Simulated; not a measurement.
# Zr2Se2Ge2, PBE: a self-consistent calculation at fixed positions

Program: an electronic-structure code (development build), plane waves with its own PAW datasets. The cell is a known structure type with other elements put in, at an estimated volume. It was generated, and needn't be a real material.

## Input

Lengths are in Å, energies in eV and positions fractional. Keys for the starting density, mixing and convergence are left out.

```yaml
crystal:
  lattice:
    - [3.707269, 0.0, 0.0]
    - [0.0, 3.707269, 0.0]
    - [0.0, 0.0, 8.198729]
  atoms:
    - { symbol: Zr, position: [0.0, 0.5, 0.276] }
    - { symbol: Zr, position: [0.5, 0.0, 0.724] }
    - { symbol: Se, position: [0.0, 0.5, 0.622] }
    - { symbol: Se, position: [0.5, 0.0, 0.378] }
    - { symbol: Ge, position: [0.0, 0.0, 0.0] }
    - { symbol: Ge, position: [0.5, 0.5, 0.0] }
kpoints:
  mp_grid: { grid: [5, 5, 3], shift: [0.5, 0.5, 0.0] }
magnetization:
  spin_polarized: false
scf:
  occupations: { method: gaussian, width: 0.0137 }
  lower_state_search: "off"
hamiltonian:
  pseudopotentials: { kind: paw }
  xc: pbe
basis:
  ecutwfc: 420
```

## Result

- Free energy: -27901.8310 eV per cell, -4650.3052 eV per atom (its zero depends on the PAW datasets)
- Energy extrapolated to zero smearing: -27901.8309 eV per cell
- Valence electrons: 84
- k-points at the start of the run: 12
- Spin: not polarised

Electrons near each atom are the smooth valence density's integral over a sphere (radii in Å: Zr 1.40, Se 1.40, Ge 1.40). The spheres may overlap, only waves up to 11 Å⁻¹ are summed, and the values aren't ionic charges.

| Atom | Electrons |
|---|---|
| Zr 1 | 10.03 |
| Zr 2 | 10.03 |
| Se 3 | 15.27 |
| Se 4 | 15.27 |
| Ge 5 | 13.18 |
| Ge 6 | 13.18 |

Long-wave Fourier components of the smooth valence density, as its integral over the cell times exp(-iG·r), in electrons:

| h k l | d, Å | Re | Im |
|---|---|---|---|
| 0 0 1 | 8.199 | 1.19 | 0.00 |
| 0 0 2 | 4.099 | 8.42 | 0.00 |
| 0 1 1 | 3.378 | 0.00 | -3.01 |
| 0 1 -1 | 3.378 | 0.00 | 3.01 |
| 1 0 1 | 3.378 | 0.00 | 3.01 |
| 1 0 -1 | 3.378 | 0.00 | -3.01 |
| 0 1 2 | 2.750 | 0.00 | 17.2 |
| 0 1 -2 | 2.750 | 0.00 | -17.2 |
| 1 0 2 | 2.750 | 0.00 | -17.2 |
| 1 0 -2 | 2.750 | 0.00 | 17.2 |
| 0 0 3 | 2.733 | 36.6 | 0.00 |
| 1 1 0 | 2.621 | -11.9 | 0.00 |
| 1 -1 0 | 2.621 | -11.9 | 0.00 |
| 1 1 1 | 2.497 | 32.5 | 0.00 |

This state isn't known to be the ground state.
